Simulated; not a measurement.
# Cr4V2P4, r2SCAN: a self-consistent calculation at fixed positions

Program: an electronic-structure code (development build), plane waves with its own PAW datasets. The cell is a known structure type with other elements put in, at an estimated volume. It was generated, and needn't be a real material.

## Input

Lengths are in Å, energies in eV and positions fractional. Keys for the starting density, mixing and convergence are left out.

```yaml
crystal:
  lattice:
    - [3.157811, 0.0, 0.0]
    - [1.578905, -5.136145, 0.0]
    - [0.0, 0.0, -7.744049]
  atoms:
    - { symbol: Cr, position: [0.142, 0.716, 0.931] }
    - { symbol: Cr, position: [0.858, 0.284, 0.431] }
    - { symbol: Cr, position: [0.858, 0.284, 0.069] }
    - { symbol: Cr, position: [0.142, 0.716, 0.569] }
    - { symbol: V, position: [0.406, 0.188, 0.75] }
    - { symbol: V, position: [0.594, 0.812, 0.25] }
    - { symbol: P, position: [0.755, 0.49, 0.75] }
    - { symbol: P, position: [0.245, 0.51, 0.25] }
    - { symbol: P, position: [0.5, 0.0, 0.0] }
    - { symbol: P, position: [0.5, 0.0, 0.5] }
kpoints:
  mp_grid: { grid: [6, 4, 3], shift: [0.5, 0.5, 0.0] }
magnetization:
  spin_polarized: false
scf:
  occupations: { method: fermi_dirac, width: 0.0457 }
  lower_state_search: "off"
hamiltonian:
  pseudopotentials: { kind: paw }
  xc: r2scan
total_charge: 1
basis:
  ecutwfc: 500
```

## Result

- Free energy: -22418.3432 eV per cell, -2241.8343 eV per atom (its zero depends on the PAW datasets)
- Energy extrapolated to zero smearing: -22418.3050 eV per cell
- Valence electrons: 101
- k-points at the start of the run: 24
- Spin: not polarised

Electrons near each atom are the smooth valence density's integral over a sphere (radii in Å: Cr 1.40, V 1.40, P 1.39). The spheres may overlap, only waves up to 11 Å⁻¹ are summed, and the values aren't ionic charges.

| Atom | Electrons |
|---|---|
| Cr 1 | 13.74 |
| Cr 2 | 13.74 |
| Cr 3 | 13.74 |
| Cr 4 | 13.74 |
| V 5 | 12.91 |
| V 6 | 12.91 |
| P 7 | 5.22 |
| P 8 | 5.22 |
| P 9 | 5.74 |
| P 10 | 5.74 |

Long-wave Fourier components of the smooth valence density, as its integral over the cell times exp(-iG·r), in electrons:

| h k l | d, Å | Re | Im |
|---|---|---|---|
| 0 1 0 | 5.136 | -1.77 | 0.00 |
| 0 1 1 | 4.280 | 0.83 | 0.00 |
| 0 1 -1 | 4.280 | -0.83 | 0.00 |
| 0 0 2 | 3.872 | 8.45 | 0.00 |
| 0 1 2 | 3.092 | -4.09 | 0.00 |
| 0 1 -2 | 3.092 | -4.09 | 0.00 |
| 1 0 0 | 3.018 | 6.15 | 0.00 |
| 1 1 0 | 3.018 | 6.15 | 0.00 |
| 1 0 1 | 2.812 | 17.6 | 0.00 |
| 1 0 -1 | 2.812 | -17.6 | 0.00 |
| 1 1 1 | 2.812 | -17.6 | 0.00 |
| 1 1 -1 | 2.812 | 17.6 | 0.00 |
| 0 2 0 | 2.568 | -36.3 | 0.00 |
| 0 2 1 | 2.438 | 15.0 | 0.00 |

This state isn't known to be the ground state.
